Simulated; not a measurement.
# NiCo2S4, r2SCAN: a self-consistent calculation at fixed positions

Program: an electronic-structure code (development build), plane waves with its own PAW datasets. The cell is a known structure type with other elements put in, at an estimated volume. It was generated, and needn't be a real material.

## Input

Lengths are in Å, energies in eV and positions fractional. Keys for the starting density, mixing and convergence are left out.

```yaml
crystal:
  lattice:
    - [0.0, 3.40023205, 0.0]
    - [5.88931685, 0.0, 0.0]
    - [-2.93434013, 1.70011602, -5.91008193]
  atoms:
    - { symbol: Ni, position: [0.0, 0.0, 0.0] }
    - { symbol: Co, position: [0.25, 0.75, 0.5] }
    - { symbol: Co, position: [0.75, 0.25, 0.5] }
    - { symbol: S, position: [0.375, 0.95833, 0.25] }
    - { symbol: S, position: [0.625, 0.04167, 0.75] }
    - { symbol: S, position: [0.875, 0.45833, 0.25] }
    - { symbol: S, position: [0.125, 0.54167, 0.75] }
kpoints:
  mp_grid: { grid: [6, 4, 3], shift: [0.5, 0.0, 0.0] }
magnetization:
  spin_polarized: false
scf:
  occupations: { method: cold, width: 0.0256 }
  lower_state_search: "off"
hamiltonian:
  pseudopotentials: { kind: paw }
  xc: r2scan
basis:
  ecutwfc: 500
```

## Result

- Free energy: -19732.5805 eV per cell, -2818.9401 eV per atom (its zero depends on the PAW datasets)
- Energy extrapolated to zero smearing: -19732.5805 eV per cell
- Valence electrons: 76
- k-points at the start of the run: 36
- Spin: not polarised

Electrons near each atom are the smooth valence density's integral over a sphere (radii in Å: Ni 1.38, Co 1.39, S 1.32). The spheres may overlap, only waves up to 11 Å⁻¹ are summed, and the values aren't ionic charges.

| Atom | Electrons |
|---|---|
| Ni 1 | 17.44 |
| Co 2 | 16.43 |
| Co 3 | 16.43 |
| S 4 | 5.32 |
| S 5 | 5.32 |
| S 6 | 5.22 |
| S 7 | 5.22 |

Long-wave Fourier components of the smooth valence density, as the integral over the cell of the density times exp(-iG·r), in electrons:

| h k l | d, Å | Re | Im |
|---|---|---|---|
| 0 0 1 | 5.910 | -14.5 | 0.00 |
| 0 1 0 | 5.275 | 16.1 | 0.00 |
| 0 1 -1 | 5.268 | 16.2 | 0.00 |
| 0 1 1 | 3.277 | 14.1 | 0.00 |
| 0 1 -2 | 3.272 | 14.0 | 0.00 |
| 1 0 0 | 3.268 | 14.0 | 0.00 |
| 1 0 1 | 3.268 | 14.0 | 0.00 |
| 0 0 2 | 2.955 | 28.4 | 0.00 |
| 1 1 0 | 2.945 | 33.3 | 0.00 |
| 1 -1 1 | 2.945 | 33.3 | 0.00 |
| 0 2 -1 | 2.945 | 33.3 | 0.00 |
| 0 2 0 | 2.638 | -3.78 | 0.00 |
| 1 -1 0 | 2.637 | -17.5 | 0.00 |
| 1 1 1 | 2.637 | -17.5 | 0.00 |

This state isn't known to be the ground state. Spin polarisation was switched off, and a magnetic state may lie much lower.
